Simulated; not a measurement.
# Mn4O8H4, PBE +U: a self-consistent calculation at fixed positions

Program: an electronic-structure code (development build), plane waves with its own PAW datasets. The cell is a known structure type with other elements put in, at an estimated volume. It was generated, and needn't be a real material.

## Input

Lengths are in Å, energies in eV and positions fractional. Keys for the starting density, mixing and convergence are left out.

```yaml
crystal:
  lattice:
    - [3.15462755, 0.0, -3.98284554]
    - [1.57731428, -6.43770138, 0.0]
    - [3.15462755, 0.0, 3.98284554]
  atoms:
    - { symbol: Mn, position: [0.218, 0.628, 0.468] }
    - { symbol: Mn, position: [0.718, 0.628, 0.968] }
    - { symbol: Mn, position: [0.282, 0.372, 0.032] }
    - { symbol: Mn, position: [0.782, 0.372, 0.532] }
    - { symbol: O, position: [0.4963, 0.4296, 0.7889] }
    - { symbol: O, position: [0.9963, 0.4296, 0.2889] }
    - { symbol: O, position: [0.4611, 0.5704, 0.2537] }
    - { symbol: O, position: [0.9611, 0.5704, 0.7537] }
    - { symbol: O, position: [0.3918, 0.8524, 0.682] }
    - { symbol: O, position: [0.8918, 0.8524, 0.182] }
    - { symbol: O, position: [0.068, 0.1476, 0.8582] }
    - { symbol: O, position: [0.568, 0.1476, 0.3582] }
    - { symbol: H, position: [0.298912, 0.989131, 0.706522] }
    - { symbol: H, position: [0.798912, 0.989131, 0.206522] }
    - { symbol: H, position: [0.043478, 0.010869, 0.951088] }
    - { symbol: H, position: [0.543478, 0.010869, 0.451088] }
kpoints:
  mp_grid: { grid: [4, 3, 4], shift: [0.0, 0.0, 0.0] }
magnetization:
  spin_polarized: true
scf:
  occupations: { method: fermi_dirac }
hamiltonian:
  pseudopotentials: { kind: paw }
  xc: pbe
  hubbard: { projectors: atomic, sites: [{ species: Mn, l: d, u_eff: 6.27 }] }
basis:
  ecutwfc: 420
```

## Result

- Free energy: -20187.4393 eV per cell, -1261.7150 eV per atom (its zero depends on the PAW datasets)
- Energy extrapolated to zero smearing: -20187.3753 eV per cell
- Valence electrons: 112
- k-points at the start of the run: 17
- Spin: collinear
- Total spin moment of the cell: about 16.0 μB

Electrons near each atom are the smooth valence density's integral over a sphere (radii in Å: Mn 1.40, O 0.95, H 0.66). The spheres may overlap, only waves up to 11 Å⁻¹ are summed, and the values aren't ionic charges. The spin moments are the program's own, from other spheres that don't overlap.

| Atom | Electrons | Spin moment, μB |
|---|---|---|
| Mn 1 | 14.69 | 3.60 |
| Mn 2 | 14.69 | 3.60 |
| Mn 3 | 14.69 | 3.60 |
| Mn 4 | 14.69 | 3.60 |
| O 5 | 5.73 | -0.24 |
| O 6 | 5.73 | -0.24 |
| O 7 | 5.73 | -0.24 |
| O 8 | 5.73 | -0.24 |
| O 9 | 5.80 | -0.05 |
| O 10 | 5.80 | -0.05 |
| O 11 | 5.80 | -0.05 |
| O 12 | 5.80 | -0.05 |
| H 13 | 0.97 | 0.00 |
| H 14 | 0.97 | 0.00 |
| H 15 | 0.97 | 0.00 |
| H 16 | 0.97 | 0.00 |

Long-wave Fourier components of the smooth valence density, as the integral over the cell of the density times exp(-iG·r), in electrons:

| h k l | d, Å | Re | Im |
|---|---|---|---|
| 0 1 0 | 6.438 | -40.8 | 0.00 |
| 1 -1 -1 | 3.387 | 38.5 | 1.93 |
| 1 1 -1 | 3.387 | -38.5 | -1.93 |
| 0 2 0 | 3.219 | 7.09 | 0.00 |
| 1 1 1 | 3.064 | -1.71 | 0.00 |
| 1 0 1 | 3.064 | -1.71 | 0.00 |
| 1 2 1 | 2.542 | 48.7 | 0.00 |
| 1 -1 1 | 2.542 | 48.7 | 0.00 |
| 1 2 -1 | 2.503 | 10.1 | -7.10 |
| 1 -2 -1 | 2.503 | -10.1 | 7.10 |
| 0 1 2 | 2.429 | -11.9 | -5.78 |
| 2 1 0 | 2.429 | 11.9 | -5.78 |
| 0 0 2 | 2.429 | 11.9 | 5.78 |
| 2 0 0 | 2.429 | -11.9 | 5.78 |

This state isn't known to be the ground state.
